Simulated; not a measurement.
# Mn2Fe2Ge2, r2SCAN +U with spin-orbit coupling: a self-consistent calculation at fixed positions

Program: an electronic-structure code (development build), plane waves with its own PAW datasets. The cell is a known structure type with other elements put in, at an estimated volume. It was generated, and needn't be a real material.

## Input

Lengths are in Å, energies in eV and positions fractional. Keys for the starting density, mixing and convergence are left out.

```yaml
crystal:
  lattice:
    - [3.782341, 0.0, 0.0]
    - [0.0, 3.782341, 0.0]
    - [0.0, 0.0, 5.733425]
  atoms:
    - { symbol: Mn, position: [0.0, 0.0, 0.0], spin: 4.5, spin_axis: [1.0, 0.0, 0.0] }
    - { symbol: Mn, position: [0.5, 0.5, 0.0], spin: 4.5, spin_axis: [1.0, 0.0, 0.0] }
    - { symbol: Fe, position: [0.5, 0.0, 0.727], spin: 4, spin_axis: [1.0, 0.0, 0.0] }
    - { symbol: Fe, position: [0.0, 0.5, 0.273], spin: 4, spin_axis: [1.0, 0.0, 0.0] }
    - { symbol: Ge, position: [0.5, 0.0, 0.28] }
    - { symbol: Ge, position: [0.0, 0.5, 0.72] }
kpoints:
  mp_grid: { grid: [5, 5, 3], shift: [0.0, 0.0, 0.0] }
magnetization:
  noncollinear: true
  spin_orbit: true
scf:
  occupations: { method: fermi_dirac }
hamiltonian:
  pseudopotentials: { kind: paw_fr }
  xc: r2scan
  hubbard:
    projectors: all-electron-ortho-atomic
    sites:
      - { species: Fe, l: d, u_eff: 2.27 }
      - { species: Mn, l: d, u_eff: 2.25 }
basis:
  ecutwfc: 500
```

## Result

- Free energy: -25368.9045 eV per cell, -4228.1508 eV per atom (its zero depends on the PAW datasets)
- Energy extrapolated to zero smearing: -25368.8559 eV per cell
- Valence electrons: 90
- k-points at the start of the run: 18
- Spin: spinor wavefunctions
- Total spin moment of the cell: about (12.4, 0.0, 0.0) μB

Electrons near each atom are the smooth valence density's integral over a sphere (radii in Å: Mn 1.40, Fe 1.40, Ge 1.40). The spheres may overlap, only waves up to 11 Å⁻¹ are summed, and the values aren't ionic charges. The spin moments are the program's own, under a smooth weight round each atom that overlaps its neighbours', so an atom can show some of a neighbour's spin and they needn't add up to the total.

| Atom | Electrons | Spin moment (x, y, z), μB |
|---|---|---|
| Mn 1 | 15.00 | 3.29, 0.00, 0.00 |
| Mn 2 | 15.00 | 3.29, 0.00, 0.00 |
| Fe 3 | 15.81 | 2.82, 0.00, 0.00 |
| Fe 4 | 15.81 | 2.82, 0.00, 0.00 |
| Ge 5 | 13.34 | -0.08, 0.00, 0.00 |
| Ge 6 | 13.34 | -0.08, 0.00, 0.00 |

Eigenvalues of the Hubbard occupation matrices (spin and orbital together):

- Mn 1 3d: 0.13 0.18 0.24 0.26 0.26 0.92 0.92 0.95 0.95 0.97
- Mn 2 3d: 0.13 0.18 0.24 0.26 0.26 0.92 0.92 0.95 0.95 0.97
- Fe 3 3d: 0.09 0.14 0.22 0.70 0.71 0.96 0.96 0.97 0.97 0.98
- Fe 4 3d: 0.09 0.14 0.22 0.70 0.71 0.96 0.96 0.97 0.97 0.98

Long-wave Fourier components of the smooth valence density, as its integral over the cell times exp(-iG·r), in electrons:

| h k l | d, Å | Re | Im |
|---|---|---|---|
| 0 0 1 | 5.733 | 18.0 | 0.00 |
| 0 1 1 | 3.157 | 0.00 | 3.67 |
| 0 1 -1 | 3.157 | 0.00 | -3.67 |
| 1 0 1 | 3.157 | 0.00 | -3.67 |
| 1 0 -1 | 3.157 | 0.00 | 3.67 |
| 0 0 2 | 2.867 | -18.5 | 0.00 |
| 1 1 0 | 2.675 | -20.1 | 0.00 |
| 1 -1 0 | 2.675 | -20.1 | 0.00 |
| 1 1 1 | 2.424 | 23.8 | 0.00 |
| 1 1 -1 | 2.424 | 23.8 | 0.00 |
| 1 -1 1 | 2.424 | 23.8 | 0.00 |
| 1 -1 -1 | 2.424 | 23.8 | 0.00 |
| 0 1 2 | 2.285 | 0.00 | 0.72 |
| 0 1 -2 | 2.285 | 0.00 | -0.72 |

A later search on this cell and these settings reached a state 3.1 meV per atom lower, so the state above isn't the ground state.
